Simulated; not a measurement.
# NdO3, r2SCAN: a self-consistent calculation at fixed positions

Program: an electronic-structure code (development build), plane waves with its own PAW datasets. The system is an isolated atom, molecule or cluster in a periodic box.

## Input

Lengths are in Å, energies in eV and positions fractional. Keys for the starting density, mixing and convergence are left out.

```yaml
crystal:
  lattice:
    - [9.718313, 0.0, 0.0]
    - [0.0, 10.394777, 0.0]
    - [0.0, 0.0, 10.491455]
  atoms:
    - { symbol: Nd, position: [0.399573095, 0.482662754, 0.437611738], spin: 3 }
    - { symbol: O, position: [0.467480075, 0.626430017, 0.588372779] }
    - { symbol: O, position: [0.445174196, 0.373569983, 0.629872449] }
    - { symbol: O, position: [0.600426905, 0.586366852, 0.370127551] }
kpoints:
  mp_grid: { grid: [1, 1, 1], shift: [0.0, 0.0, 0.0] }
magnetization:
  spin_polarized: true
scf:
  occupations: { method: fermi_dirac }
hamiltonian:
  pseudopotentials: { kind: paw }
  xc: r2scan
basis:
  ecutwfc: 500
```

## Result

- Free energy: -9043.7058 eV per cell, -2260.9264 eV per atom (its zero depends on the PAW datasets)
- Energy extrapolated to zero smearing: -9043.7041 eV per cell
- Valence electrons: 32
- k-points at the start of the run: 1
- Spin: collinear
- Total spin moment of the cell: about 0.0 μB

Electrons near each atom are the smooth valence density's integral over a sphere (radii in Å: Nd 1.40, O 0.95). The spheres may overlap, only waves up to 11 Å⁻¹ are summed, and the values aren't ionic charges. The spin moments are the program's own, from other spheres that don't overlap.

| Atom | Electrons | Spin moment, μB |
|---|---|---|
| Nd 1 | 11.53 | 3.02 |
| O 2 | 5.31 | -1.06 |
| O 3 | 5.30 | -1.06 |
| O 4 | 5.32 | -1.00 |

Long-wave Fourier components of the smooth valence density, as its integral over the cell times exp(-iG·r), in electrons:

| h k l | d, Å | Re | Im |
|---|---|---|---|
| 0 0 1 | 10.492 | -24.9 | -1.28 |
| 0 1 0 | 10.395 | -25.9 | 1.93 |
| 1 0 0 | 9.718 | -26.5 | -6.63 |
| 0 1 1 | 7.384 | 23.1 | 1.07 |
| 0 1 -1 | 7.384 | 17.7 | -4.46 |
| 1 0 1 | 7.130 | 22.8 | 5.88 |
| 1 0 -1 | 7.130 | 18.3 | 6.29 |
| 1 1 0 | 7.099 | 18.1 | 4.10 |
| 1 -1 0 | 7.099 | 24.3 | 7.45 |
| 1 1 1 | 5.880 | -18.0 | -4.14 |
| 1 1 -1 | 5.880 | -11.2 | -3.47 |
| 1 -1 1 | 5.880 | -17.8 | -9.22 |
| 1 -1 -1 | 5.880 | -19.6 | -4.61 |
| 0 0 2 | 5.246 | 9.02 | 2.16 |

This state isn't known to be the ground state.
